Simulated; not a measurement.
# Ce2As2Cd2O, r2SCAN: a self-consistent calculation at fixed positions

Program: an electronic-structure code (development build), plane waves with its own PAW datasets. The cell is a crystal's, with a point defect. It was generated, and needn't be a real material.

## Input

Lengths are in Å, energies in eV and positions fractional. Keys for the starting density, mixing and convergence are left out.

```yaml
crystal:
  lattice:
    - [4.348608, -0.068035, -0.054507]
    - [-0.068035, 4.302001, -0.086399]
    - [-0.11929, -0.189088, 9.339471]
  atoms:
    - { symbol: Ce, position: [0.234923, 0.256867, 0.132334] }
    - { symbol: Ce, position: [0.7761, 0.736413, 0.870684] }
    - { symbol: As, position: [0.30216, 0.246526, 0.690804] }
    - { symbol: As, position: [0.758941, 0.771634, 0.301033] }
    - { symbol: Cd, position: [0.72899, 0.271138, 0.503313] }
    - { symbol: Cd, position: [0.193561, 0.698073, 0.505261] }
    - { symbol: O, position: [0.713703, 0.201025, 0.00461] }
kpoints:
  mp_grid: { grid: [4, 4, 2], shift: [0.0, 0.0, 0.5] }
magnetization:
  spin_polarized: false
scf:
  occupations: { method: fermi_dirac }
  lower_state_search: standard
hamiltonian:
  pseudopotentials: { kind: paw }
  xc: r2scan
basis:
  ecutwfc: 500
```

## Result

- Free energy: -40018.3483 eV per cell, -5716.9069 eV per atom (its zero depends on the PAW datasets)
- Energy extrapolated to zero smearing: -40018.0803 eV per cell
- Valence electrons: 100
- k-points at the start of the run: 16
- Spin: not polarised

Electrons near each atom are the smooth valence density's integral over a sphere (radii in Å: Ce 1.40, As 1.40, Cd 1.40, O 0.95). The spheres may overlap, only waves up to 11 Å⁻¹ are summed, and the values aren't ionic charges.

| Atom | Electrons |
|---|---|
| Ce 1 | 9.19 |
| Ce 2 | 9.21 |
| As 3 | 14.08 |
| As 4 | 14.02 |
| Cd 5 | 18.79 |
| Cd 6 | 18.79 |
| O 7 | 5.64 |

Long-wave Fourier components of the smooth valence density, as its integral over the cell times exp(-iG·r), in electrons:

| h k l | d, Å | Re | Im |
|---|---|---|---|
| 0 0 1 | 9.331 | -27.4 | 0.46 |
| 0 0 2 | 4.666 | 18.4 | -3.08 |
| 1 0 0 | 4.346 | 0.90 | 6.51 |
| 0 1 0 | 4.298 | -4.74 | -5.75 |
| 1 0 -1 | 3.980 | -14.6 | 8.21 |
| 0 1 -1 | 3.966 | -4.70 | -1.68 |
| 1 0 1 | 3.901 | 10.2 | 0.74 |
| 0 1 1 | 3.844 | 19.6 | -5.12 |
| 0 1 -2 | 3.228 | 17.4 | -6.24 |
| 1 0 -2 | 3.223 | 27.2 | 1.62 |
| 1 0 2 | 3.139 | -18.8 | 7.04 |
| 0 0 3 | 3.111 | -12.5 | 3.40 |
| 1 -1 0 | 3.106 | -2.44 | -6.88 |
| 0 1 2 | 3.099 | -28.7 | -4.60 |

This state isn't known to be the ground state.
